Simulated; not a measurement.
# CoO, r2SCAN: a self-consistent calculation at fixed positions

Program: an electronic-structure code (development build), plane waves with its own PAW datasets. The cell is a known structure type with other elements put in, at an estimated volume. It was generated, and needn't be a real material.

## Input

Lengths are in Å, energies in eV and positions fractional. Keys for the starting density, mixing and convergence are left out.

```yaml
crystal:
  lattice:
    - [0.0, 2.13516054, 2.13516054]
    - [2.13516054, 0.0, 2.13516054]
    - [2.13516054, 2.13516054, 0.0]
  atoms:
    - { symbol: Co, position: [0.0, 0.0, 0.0], spin: 3.0 }
    - { symbol: O, position: [0.5, 0.5, 0.5] }
kpoints:
  mp_grid: { grid: [7, 7, 7], shift: [0.0, 0.0, 0.0] }
magnetization:
  spin_polarized: true
scf:
  occupations: { method: fermi_dirac, width: 0.0241 }
hamiltonian:
  pseudopotentials: { kind: paw }
  xc: r2scan
basis:
  ecutwfc: 500
```

## Result

- Free energy: -5699.5764 eV per cell, -2849.7882 eV per atom (its zero depends on the PAW datasets)
- Energy extrapolated to zero smearing: -5699.5764 eV per cell
- Valence electrons: 23
- k-points at the start of the run: 172 (the crystal's symmetry wasn't imposed)
- Spin: collinear
- Total spin moment of the cell: about 3.0 μB

Electrons near each atom are the smooth valence density's integral over a sphere (radii in Å: Co 1.39, O 0.95). The spheres may overlap, only waves up to 11 Å⁻¹ are summed, and the values aren't ionic charges. The spin moments are the program's own, from other spheres that don't overlap.

| Atom | Electrons | Spin moment, μB |
|---|---|---|
| Co 1 | 16.33 | 2.61 |
| O 2 | 5.73 | 0.27 |

Long-wave Fourier components of the smooth valence density, as its integral over the cell times exp(-iG·r), in electrons:

| h k l | d, Å | Re | Im |
|---|---|---|---|
| 0 0 1 | 2.466 | 7.31 | 0.00 |
| 0 1 0 | 2.466 | 7.34 | 0.00 |
| 1 0 0 | 2.466 | 7.31 | 0.00 |
| 1 1 1 | 2.466 | 7.31 | 0.00 |
| 0 1 1 | 2.135 | 13.4 | 0.00 |
| 1 0 1 | 2.135 | 13.4 | 0.00 |
| 1 1 0 | 2.135 | 13.4 | 0.00 |
| 0 1 -1 | 1.510 | 9.12 | 0.00 |
| 1 0 -1 | 1.510 | 8.96 | 0.00 |
| 1 1 2 | 1.510 | 8.96 | 0.00 |
| 1 2 1 | 1.510 | 9.12 | 0.00 |
| 1 -1 0 | 1.510 | 9.12 | 0.00 |
| 2 1 1 | 1.510 | 8.96 | 0.00 |
| 0 1 2 | 1.288 | 4.49 | 0.00 |

This state isn't known to be the ground state.
